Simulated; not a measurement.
# Ti2Gd2B2, a composed functional: a self-consistent calculation at fixed positions

Program: an electronic-structure code (development build), plane waves with its own PAW datasets. The cell is a known structure type with other elements put in, then strained and with its atoms displaced. It was generated, and needn't be a real material.

## Input

Lengths are in Å, energies in eV and positions fractional. Keys for the starting density, mixing and convergence are left out.

```yaml
crystal:
  lattice:
    - [3.929571, 0.03006, 0.016805]
    - [0.03006, 3.823563, -0.013929]
    - [0.031733, -0.026302, 7.149616]
  atoms:
    - { symbol: Ti, position: [0.742323, 0.238912, 0.002417] }
    - { symbol: Ti, position: [0.243617, 0.745921, 0.00692] }
    - { symbol: Gd, position: [0.254084, 0.250883, 0.654189] }
    - { symbol: Gd, position: [0.731024, 0.749849, 0.344899] }
    - { symbol: B, position: [0.248995, 0.245485, 0.253183] }
    - { symbol: B, position: [0.748187, 0.740694, 0.745851] }
kpoints:
  mp_grid: { grid: [5, 5, 3], shift: [0.5, 0.5, 0.0] }
magnetization:
  spin_polarized: false
scf:
  occupations: { method: gaussian, width: 0.0338 }
  lower_state_search: "off"
hamiltonian:
  pseudopotentials: { kind: paw }
  xc:
    exchange: { pbe: { weight: 1.0, kappa: 0.674, mu: 0.2423 } }
    correlation: pbesol
basis:
  ecutwfc: 420
```

## Result

- Free energy: -24048.2478 eV per cell, -4008.0413 eV per atom (its zero depends on the PAW datasets)
- Energy extrapolated to zero smearing: -24048.2406 eV per cell
- Valence electrons: 66
- k-points at the start of the run: 38
- Spin: not polarised

Electrons near each atom are the smooth valence density's integral over a sphere (radii in Å: Ti 1.40, Gd 1.40, B 1.15). The spheres may overlap, only waves up to 11 Å⁻¹ are summed, and the values aren't ionic charges.

| Atom | Electrons |
|---|---|
| Ti 1 | 10.93 |
| Ti 2 | 10.94 |
| Gd 3 | 15.93 |
| Gd 4 | 15.95 |
| B 5 | 2.55 |
| B 6 | 2.52 |

Long-wave Fourier components of the smooth valence density, as its integral over the cell times exp(-iG·r), in electrons:

| h k l | d, Å | Re | Im |
|---|---|---|---|
| 0 0 1 | 7.149 | 3.48 | -0.69 |
| 1 0 0 | 3.929 | -1.94 | -0.09 |
| 0 1 0 | 3.823 | 0.24 | 0.02 |
| 0 0 2 | 3.575 | 3.92 | -1.06 |
| 1 0 1 | 3.456 | 16.5 | 0.97 |
| 1 0 -1 | 3.431 | -14.7 | -0.78 |
| 0 1 -1 | 3.382 | -15.6 | 0.25 |
| 0 1 1 | 3.361 | 16.3 | -0.14 |
| 1 1 0 | 2.762 | -8.42 | 0.24 |
| 1 -1 0 | 2.719 | 8.18 | 0.90 |
| 1 0 2 | 2.656 | -17.2 | -0.87 |
| 1 0 -2 | 2.633 | 17.9 | 0.76 |
| 0 1 -2 | 2.621 | 17.1 | -0.15 |
| 0 1 2 | 2.602 | -16.3 | -0.06 |

A later search on this cell and these settings reached a state 3.5 meV per atom lower, so the state above isn't the ground state.
